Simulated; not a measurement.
# Pt2O4, a composed functional: a self-consistent calculation at fixed positions

Program: an electronic-structure code (development build), plane waves with its own PAW datasets. The cell matches entry 1530633 of the Crystallography Open Database, at 1.046 times its volume per atom.

## Input

Lengths are in Å, energies in eV and positions fractional. Keys for the starting density, mixing and convergence are left out.

```yaml
crystal:
  lattice:
    - [4.55152495, 0.0, 0.0]
    - [0.0, 4.60694842, 0.0]
    - [0.0, 0.0, 3.18329629]
  atoms:
    - { symbol: Pt, position: [0.0, 0.0, 0.0] }
    - { symbol: Pt, position: [0.5, 0.5, 0.5] }
    - { symbol: O, position: [0.267, 0.35, 0.0] }
    - { symbol: O, position: [0.733, 0.65, 0.0] }
    - { symbol: O, position: [0.767, 0.15, 0.5] }
    - { symbol: O, position: [0.233, 0.85, 0.5] }
kpoints:
  mp_grid: { grid: [4, 4, 6], shift: [0.5, 0.0, 0.5] }
magnetization:
  spin_polarized: false
scf:
  occupations: { method: fermi_dirac, width: 0.0556 }
  lower_state_search: "off"
hamiltonian:
  pseudopotentials: { kind: paw }
  xc: { exchange: r2scan, correlation: pbe }
basis:
  ecutwfc: 500
```

## Result

- Free energy: -27337.9060 eV per cell, -4556.3177 eV per atom (its zero depends on the PAW datasets)
- Energy extrapolated to zero smearing: -27337.9059 eV per cell
- Valence electrons: 60
- k-points at the start of the run: 18
- Spin: not polarised

Electrons near each atom are the smooth valence density's integral over a sphere (radii in Å: Pt 1.40, O 0.95). The spheres may overlap, only waves up to 11 Å⁻¹ are summed, and the values aren't ionic charges.

| Atom | Electrons |
|---|---|
| Pt 1 | 17.28 |
| Pt 2 | 17.28 |
| O 3 | 5.72 |
| O 4 | 5.72 |
| O 5 | 5.72 |
| O 6 | 5.72 |

Long-wave Fourier components of the smooth valence density, as its integral over the cell times exp(-iG·r), in electrons:

| h k l | d, Å | Re | Im |
|---|---|---|---|
| 1 1 0 | 3.238 | 23.7 | 0.00 |
| 1 -1 0 | 3.238 | 23.7 | 0.00 |
| 0 1 1 | 2.619 | 9.15 | 0.00 |
| 0 1 -1 | 2.619 | 9.15 | 0.00 |
| 1 0 1 | 2.609 | 17.0 | 0.00 |
| 1 0 -1 | 2.609 | 17.0 | 0.00 |
| 0 2 0 | 2.304 | 11.7 | 0.00 |
| 2 0 0 | 2.276 | 2.05 | 0.00 |
| 1 1 1 | 2.270 | -11.2 | 0.00 |
| 1 1 -1 | 2.270 | -11.2 | 0.00 |
| 1 -1 1 | 2.270 | 11.2 | 0.00 |
| 1 -1 -1 | 2.270 | 11.2 | 0.00 |
| 1 2 0 | 2.055 | 11.7 | 0.00 |
| 1 -2 0 | 2.055 | -11.7 | 0.00 |

This state isn't known to be the ground state.
